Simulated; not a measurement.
# Y2Sr2Cu2S6, r2SCAN +U: a self-consistent calculation at fixed positions

Program: an electronic-structure code (development build), plane waves with its own PAW datasets. The cell is a known structure type with other elements put in, at an estimated volume. It was generated, and needn't be a real material.

## Input

Lengths are in Å, energies in eV and positions fractional. Keys for the starting density, mixing and convergence are left out.

```yaml
crystal:
  lattice:
    - [3.909371, 0.0, 0.0]
    - [1.954686, -6.839012, 0.0]
    - [0.0, 0.0, -10.130342]
  atoms:
    - { symbol: "Y", position: [0.74254, 0.51492, 0.75] }
    - { symbol: "Y", position: [0.25746, 0.48508, 0.25] }
    - { symbol: Sr, position: [0.0, 0.0, 0.0] }
    - { symbol: Sr, position: [0.0, 0.0, 0.5] }
    - { symbol: Cu, position: [0.46512, 0.06976, 0.75] }
    - { symbol: Cu, position: [0.53488, 0.93024, 0.25] }
    - { symbol: S, position: [0.0628, 0.8744, 0.75] }
    - { symbol: S, position: [0.9372, 0.1256, 0.25] }
    - { symbol: S, position: [0.3746, 0.2508, 0.93955] }
    - { symbol: S, position: [0.6254, 0.7492, 0.43955] }
    - { symbol: S, position: [0.6254, 0.7492, 0.06045] }
    - { symbol: S, position: [0.3746, 0.2508, 0.56045] }
kpoints:
  mp_grid: { grid: [5, 3, 2], shift: [0.0, 0.5, 0.5] }
magnetization:
  spin_polarized: false
scf:
  occupations: { method: fermi_dirac }
  lower_state_search: "off"
hamiltonian:
  pseudopotentials: { kind: paw }
  xc: r2scan
  hubbard:
    projectors: all-electron-ortho-atomic
    sites: [{ species: Cu, l: d, u_eff: 2.54 }]
basis:
  ecutwfc: 500
```

## Result

- Free energy: -33542.5063 eV per cell, -2795.2089 eV per atom (its zero depends on the PAW datasets)
- Energy extrapolated to zero smearing: -33542.5043 eV per cell
- Valence electrons: 116
- k-points at the start of the run: 8
- Spin: not polarised

Electrons near each atom are the smooth valence density's integral over a sphere (radii in Å: Y 1.40, Sr 1.40, Cu 1.40, S 1.32). The spheres may overlap, only waves up to 11 Å⁻¹ are summed, and the values aren't ionic charges.

| Atom | Electrons |
|---|---|
| Y 1 | 8.46 |
| Y 2 | 8.46 |
| Sr 3 | 8.38 |
| Sr 4 | 8.38 |
| Cu 5 | 18.82 |
| Cu 6 | 18.82 |
| S 7 | 5.49 |
| S 8 | 5.49 |
| S 9 | 5.41 |
| S 10 | 5.41 |
| S 11 | 5.41 |
| S 12 | 5.41 |

Eigenvalues of the Hubbard occupation matrices (for one spin):

- Cu 5 3d: 0.97 0.98 0.98 0.99 0.99
- Cu 6 3d: 0.97 0.98 0.98 0.99 0.99

Long-wave Fourier components of the smooth valence density, as the integral over the cell of the density times exp(-iG·r), in electrons:

| h k l | d, Å | Re | Im |
|---|---|---|---|
| 0 1 0 | 6.839 | 38.5 | 0.00 |
| 0 1 1 | 5.668 | 13.6 | 0.00 |
| 0 1 -1 | 5.668 | -13.6 | 0.00 |
| 0 0 2 | 5.065 | -30.9 | 0.00 |
| 0 1 2 | 4.070 | -9.11 | 0.00 |
| 0 1 -2 | 4.070 | -9.11 | 0.00 |
| 1 0 0 | 3.759 | -23.3 | 0.00 |
| 1 1 0 | 3.759 | -23.3 | 0.00 |
| 1 0 1 | 3.524 | 1.12 | 0.00 |
| 1 0 -1 | 3.524 | -1.12 | 0.00 |
| 1 1 1 | 3.524 | -1.12 | 0.00 |
| 1 1 -1 | 3.524 | 1.12 | 0.00 |
| 0 2 0 | 3.420 | 28.7 | 0.00 |
| 0 2 1 | 3.240 | 19.0 | 0.00 |

This state isn't known to be the ground state.
